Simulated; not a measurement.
# CaF5LiPd, LDA with spin-orbit coupling: a self-consistent calculation at fixed positions

Program: an electronic-structure code (development build), plane waves with its own PAW datasets. The cell is a crystal's, with a point defect. It was generated, and needn't be a real material.

## Input

Lengths are in Å, energies in eV and positions fractional. Keys for the starting density, mixing and convergence are left out.

```yaml
crystal:
  lattice:
    - [2.479979, 4.537305, -0.030392]
    - [-2.68397, 4.655079, 0.055412]
    - [-2.696376, 1.604484, 5.057466]
  atoms:
    - { symbol: Ca, position: [0.485182, 0.014299, 0.510594] }
    - { symbol: F, position: [0.192718, 0.870976, 0.77282] }
    - { symbol: F, position: [0.889279, 0.457004, 0.791338] }
    - { symbol: F, position: [0.64014, 0.154437, 0.76859] }
    - { symbol: Li, position: [0.781954, 0.139864, 0.235296] }
    - { symbol: F, position: [0.113622, 0.521973, 0.208977] }
    - { symbol: F, position: [0.356879, 0.894824, 0.188935] }
    - { symbol: Pd, position: [0.010138, 0.976598, 0.996707], spin: 1, spin_axis: [-0.45304, 0.26958, 0.84975] }
kpoints:
  mp_grid: { grid: [4, 5, 4], shift: [0.0, 0.5, 0.5] }
magnetization:
  noncollinear: true
  spin_orbit: true
scf:
  occupations: { method: fermi_dirac }
hamiltonian:
  pseudopotentials: { kind: paw_fr }
  xc: lda
basis:
  ecutwfc: 420
```

## Result

- Free energy: -12789.1614 eV per cell, -1598.6452 eV per atom (its zero depends on the PAW datasets)
- Energy extrapolated to zero smearing: -12789.1458 eV per cell
- Valence electrons: 66
- k-points at the start of the run: 80
- Spin: spinor wavefunctions, with every site's spin moment under 0.01 μB

Electrons near each atom are the smooth valence density's integral over a sphere (radii in Å: Ca 1.40, F 0.96, Li 1.40, Pd 1.40). The spheres may overlap, only waves up to 11 Å⁻¹ are summed, and the values aren't ionic charges.

| Atom | Electrons |
|---|---|
| Ca 1 | 8.60 |
| F 2 | 6.84 |
| F 3 | 6.68 |
| F 4 | 6.74 |
| Li 5 | 3.08 |
| F 6 | 6.73 |
| F 7 | 6.71 |
| Pd 8 | 18.77 |

Long-wave Fourier components of the smooth valence density, as its integral over the cell times exp(-iG·r), in electrons:

| h k l | d, Å | Re | Im |
|---|---|---|---|
| 0 0 1 | 5.008 | 15.1 | 5.49 |
| 0 1 1 | 4.425 | 12.0 | 6.46 |
| 1 1 0 | 4.387 | 8.68 | -0.99 |
| 1 0 0 | 4.206 | 11.3 | -5.53 |
| 1 1 1 | 3.926 | 20.6 | 5.13 |
| 0 1 0 | 3.861 | 21.8 | 2.22 |
| 1 0 -1 | 3.849 | 29.9 | -3.12 |
| 0 1 2 | 2.951 | 17.9 | -0.76 |
| 1 1 -1 | 2.901 | 14.9 | -5.87 |
| 1 0 1 | 2.825 | 9.24 | -0.74 |
| 1 2 1 | 2.686 | 2.21 | 4.69 |
| 2 1 0 | 2.583 | 6.42 | -1.43 |
| 1 -1 -1 | 2.579 | -0.26 | 0.26 |
| 1 1 2 | 2.519 | 3.22 | 3.48 |

This state isn't known to be the ground state.
